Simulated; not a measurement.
# Ir2Pd4Tb4, PBE: a self-consistent calculation at fixed positions

Program: an electronic-structure code (development build), plane waves with its own PAW datasets. The cell is a known structure type with other elements put in, then strained and with its atoms displaced. It was generated, and needn't be a real material.

## Input

Lengths are in Å, energies in eV and positions fractional. Keys for the starting density, mixing and convergence are left out.

```yaml
crystal:
  lattice:
    - [7.375455, 0.050865, 0.33365]
    - [0.050865, 7.739182, -0.06768]
    - [0.166506, -0.033775, 3.895533]
  atoms:
    - { symbol: Ir, position: [0.992605, 0.983457, 0.996] }
    - { symbol: Ir, position: [0.487693, 0.521133, 0.985785] }
    - { symbol: Pd, position: [0.347656, 0.850722, 0.944067] }
    - { symbol: Pd, position: [0.120815, 0.353218, 0.056389] }
    - { symbol: Pd, position: [0.605714, 0.14725, 0.027872] }
    - { symbol: Pd, position: [0.851621, 0.644674, 0.989584] }
    - { symbol: Tb, position: [0.197706, 0.654556, 0.47076] }
    - { symbol: Tb, position: [0.326953, 0.170999, 0.512702] }
    - { symbol: Tb, position: [0.78713, 0.335434, 0.46833] }
    - { symbol: Tb, position: [0.638189, 0.816294, 0.466705] }
kpoints:
  mp_grid: { grid: [3, 3, 5], shift: [0.0, 0.5, 0.0] }
magnetization:
  spin_polarized: false
scf:
  occupations: { method: fermi_dirac }
  lower_state_search: "off"
hamiltonian:
  pseudopotentials: { kind: paw }
  xc: pbe
basis:
  ecutwfc: 420
```

## Result

- Free energy: -91520.9338 eV per cell, -9152.0934 eV per atom (its zero depends on the PAW datasets)
- Energy extrapolated to zero smearing: -91519.2033 eV per cell
- Valence electrons: 182
- k-points at the start of the run: 23
- Spin: not polarised

Electrons near each atom are the smooth valence density's integral over a sphere (radii in Å: Ir 1.40, Pd 1.40, Tb 1.40). The spheres may overlap, only waves up to 11 Å⁻¹ are summed, and the values aren't ionic charges.

| Atom | Electrons |
|---|---|
| Ir 1 | 15.55 |
| Ir 2 | 15.75 |
| Pd 3 | 17.44 |
| Pd 4 | 17.27 |
| Pd 5 | 17.35 |
| Pd 6 | 17.29 |
| Tb 7 | 16.93 |
| Tb 8 | 16.90 |
| Tb 9 | 16.87 |
| Tb 10 | 16.91 |

Long-wave Fourier components of the smooth valence density, as its integral over the cell times exp(-iG·r), in electrons:

| h k l | d, Å | Re | Im |
|---|---|---|---|
| 0 1 0 | 7.738 | -3.75 | 3.72 |
| 1 0 0 | 7.354 | -10.2 | -3.56 |
| 1 1 0 | 5.370 | -7.37 | -3.75 |
| 1 -1 0 | 5.292 | -11.0 | -1.06 |
| 0 0 1 | 3.884 | 23.6 | -7.19 |
| 0 2 0 | 3.869 | -19.5 | -2.98 |
| 2 0 0 | 3.677 | -13.2 | -2.35 |
| 1 0 1 | 3.566 | 11.3 | -3.37 |
| 0 1 -1 | 3.497 | 8.78 | -1.89 |
| 0 1 1 | 3.446 | -4.72 | 7.71 |
| 1 2 0 | 3.445 | 3.57 | 5.73 |
| 1 -2 0 | 3.404 | 9.87 | -8.50 |
| 2 1 0 | 3.340 | 0.83 | -0.35 |
| 1 0 -1 | 3.316 | 2.00 | 5.26 |

This state isn't known to be the ground state.
